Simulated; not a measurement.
# B2Ga4, r2SCAN: a self-consistent calculation at fixed positions

Program: an electronic-structure code (development build), plane waves with its own PAW datasets. The cell is a known structure type with other elements put in, at an estimated volume, with no exact symmetry. It was generated, and needn't be a real material.

## Input

Lengths are in Å, energies in eV and positions fractional. Keys for the starting density, mixing and convergence are left out.

```yaml
crystal:
  lattice:
    - [4.09565185, 0.08018404, 0.05859899]
    - [-1.97838396, 3.46949471, -0.08235313]
    - [0.09420744, -0.09848528, 6.55766421]
  atoms:
    - { symbol: B, position: [0.932318, 0.006886, 0.259898] }
    - { symbol: B, position: [0.983661, 0.986282, 0.731018] }
    - { symbol: Ga, position: [0.319288, 0.614519, 0.429367] }
    - { symbol: Ga, position: [0.657664, 0.434208, 0.983071] }
    - { symbol: Ga, position: [0.287278, 0.636838, 0.046051] }
    - { symbol: Ga, position: [0.655491, 0.338804, 0.557344] }
kpoints:
  mp_grid: { grid: [5, 5, 3], shift: [0.5, 0.5, 0.0] }
magnetization:
  spin_polarized: false
scf:
  occupations: { method: fermi_dirac }
  lower_state_search: "off"
hamiltonian:
  pseudopotentials: { kind: paw }
  xc: r2scan
basis:
  ecutwfc: 500
```

## Result

- Free energy: -15466.4069 eV per cell, -2577.7345 eV per atom (its zero depends on the PAW datasets)
- Energy extrapolated to zero smearing: -15466.3641 eV per cell
- Valence electrons: 58
- k-points at the start of the run: 38
- Spin: not polarised

Electrons near each atom are the smooth valence density's integral over a sphere (radii in Å: B 1.15, Ga 1.40). The spheres may overlap, only waves up to 11 Å⁻¹ are summed, and the values aren't ionic charges.

| Atom | Electrons |
|---|---|
| B 1 | 2.20 |
| B 2 | 2.11 |
| Ga 3 | 12.18 |
| Ga 4 | 12.34 |
| Ga 5 | 12.38 |
| Ga 6 | 12.09 |

Long-wave Fourier components of the smooth valence density, as its integral over the cell times exp(-iG·r), in electrons:

| h k l | d, Å | Re | Im |
|---|---|---|---|
| 0 0 1 | 6.553 | 0.91 | -3.04 |
| 1 0 0 | 3.598 | -14.3 | -1.29 |
| 0 1 0 | 3.506 | -24.8 | 1.71 |
| 1 -1 0 | 3.474 | -7.78 | -0.49 |
| 0 0 2 | 3.277 | 27.5 | -2.26 |
| 1 0 1 | 3.167 | -8.31 | -0.57 |
| 1 0 -1 | 3.140 | 10.4 | -0.61 |
| 0 1 -1 | 3.132 | -11.3 | 2.81 |
| 1 -1 1 | 3.122 | 12.5 | -0.42 |
| 0 1 1 | 3.053 | 3.95 | 6.84 |
| 1 -1 -1 | 3.019 | -8.31 | -3.56 |
| 1 0 2 | 2.435 | -8.51 | 0.37 |
| 1 -1 2 | 2.433 | -13.5 | -0.16 |
| 0 1 -2 | 2.432 | -15.5 | 0.75 |

This state isn't known to be the ground state.
